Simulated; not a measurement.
# O18Nb3La3Ba6, r2SCAN: a self-consistent calculation at fixed positions

Program: an electronic-structure code (development build), plane waves with its own PAW datasets. The cell is a slab in vacuum. It was generated, and needn't be a real material.

## Input

Lengths are in Å, energies in eV and positions fractional. Keys for the starting density, mixing and convergence are left out.

```yaml
crystal:
  lattice:
    - [5.981153, 0.0, 0.0]
    - [2.972322, 5.241799, 0.0]
    - [0.0, 0.0, 31.03511698]
  atoms:
    - { symbol: O, position: [0.398763, 0.389363, 0.32348587] }
    - { symbol: O, position: [0.769099, 0.748988, 0.49246363] }
    - { symbol: O, position: [0.067554, 0.070766, 0.65123643] }
    - { symbol: O, position: [0.965953, 0.027801, 0.39447487] }
    - { symbol: O, position: [0.311217, 0.352796, 0.54610332] }
    - { symbol: O, position: [0.640982, 0.690874, 0.70821139] }
    - { symbol: Nb, position: [0.563413, 0.53372, 0.27388329] }
    - { symbol: Nb, position: [0.873495, 0.86137, 0.43638449] }
    - { symbol: Nb, position: [0.222558, 0.177842, 0.59702001] }
    - { symbol: La, position: [0.258963, 0.167189, 0.35707768] }
    - { symbol: La, position: [0.578526, 0.484958, 0.5078029] }
    - { symbol: La, position: [0.868622, 0.88114, 0.67502381] }
    - { symbol: Ba, position: [0.845499, 0.835269, 0.31532501] }
    - { symbol: Ba, position: [0.226386, 0.139336, 0.47084325] }
    - { symbol: Ba, position: [0.528778, 0.533335, 0.62946132] }
    - { symbol: Ba, position: [0.532682, 0.541454, 0.40234033] }
    - { symbol: Ba, position: [0.928872, 0.839624, 0.5572996] }
    - { symbol: Ba, position: [0.211569, 0.188049, 0.71894496] }
    - { symbol: O, position: [0.36912, 0.845022, 0.30552132] }
    - { symbol: O, position: [0.720177, 0.170104, 0.46307774] }
    - { symbol: O, position: [0.036346, 0.564064, 0.62854403] }
    - { symbol: O, position: [0.529674, 0.034886, 0.40575111] }
    - { symbol: O, position: [0.885988, 0.34544, 0.56842481] }
    - { symbol: O, position: [0.22805, 0.66083, 0.725922] }
    - { symbol: O, position: [0.070774, 0.525673, 0.40807062] }
    - { symbol: O, position: [0.367975, 0.838602, 0.5690356] }
    - { symbol: O, position: [0.730965, 0.222465, 0.72611671] }
    - { symbol: O, position: [0.828293, 0.39266, 0.30754914] }
    - { symbol: O, position: [0.253427, 0.674148, 0.46422824] }
    - { symbol: O, position: [0.566513, 0.993452, 0.62257164] }
kpoints:
  mp_grid: { grid: [4, 4, 1], shift: [0.5, 0.0, 0.0] }
magnetization:
  spin_polarized: false
scf:
  occupations: { method: fermi_dirac }
  lower_state_search: "off"
hamiltonian:
  pseudopotentials: { kind: paw }
  xc: r2scan
efield:
  axis: 3
  dipole_correction: true
basis:
  ecutwfc: 500
```

## Result

- Free energy: -78534.1495 eV per cell, -2617.8050 eV per atom (its zero depends on the PAW datasets)
- Energy extrapolated to zero smearing: -78533.8903 eV per cell
- Valence electrons: 240
- k-points at the start of the run: 8
- Spin: not polarised

Electrons near each atom are the smooth valence density's integral over a sphere (radii in Å: O 0.95, Nb 1.40, La 1.40, Ba 1.40). The spheres may overlap, only waves up to 11 Å⁻¹ are summed, and the values aren't ionic charges.

| Atom | Electrons |
|---|---|
| O 1 | 5.68 |
| O 2 | 5.72 |
| O 3 | 5.74 |
| O 4 | 5.76 |
| O 5 | 5.68 |
| O 6 | 5.41 |
| Nb 7 | 12.00 |
| Nb 8 | 12.29 |
| Nb 9 | 11.63 |
| La 10 | 8.59 |
| La 11 | 8.49 |
| La 12 | 8.54 |
| Ba 13 | 7.35 |
| Ba 14 | 7.39 |
| Ba 15 | 7.40 |
| Ba 16 | 7.44 |
| Ba 17 | 7.45 |
| Ba 18 | 7.33 |
| O 19 | 5.73 |
| O 20 | 5.92 |
| O 21 | 5.70 |
| O 22 | 5.85 |
| O 23 | 5.74 |
| O 24 | 5.37 |
| O 25 | 5.73 |
| O 26 | 5.74 |
| O 27 | 5.39 |
| O 28 | 5.82 |
| O 29 | 5.79 |
| O 30 | 5.76 |

Long-wave Fourier components of the smooth valence density, as its integral over the cell times exp(-iG·r), in electrons:

| h k l | d, Å | Re | Im |
|---|---|---|---|
| 0 0 1 | 31.035 | -158 | 3.07 |
| 0 0 2 | 15.518 | 10.6 | 0.14 |
| 0 0 3 | 10.345 | 45.7 | -4.69 |
| 0 0 4 | 7.759 | -7.27 | 4.40 |
| 0 0 5 | 6.207 | -16.9 | -5.53 |
| 0 1 0 | 5.242 | 1.18 | 3.97 |
| 1 0 0 | 5.203 | -4.17 | 0.83 |
| 1 1 0 | 5.187 | 3.00 | 0.00 |
| 0 0 6 | 5.173 | -13.6 | 14.8 |
| 0 1 1 | 5.169 | -2.99 | 8.71 |
| 0 1 -1 | 5.169 | -8.88 | -12.8 |
| 1 0 1 | 5.131 | 4.47 | 15.4 |
| 1 0 -1 | 5.131 | -8.83 | -12.8 |
| 1 1 1 | 5.116 | 3.91 | -13.1 |

This state isn't known to be the ground state.
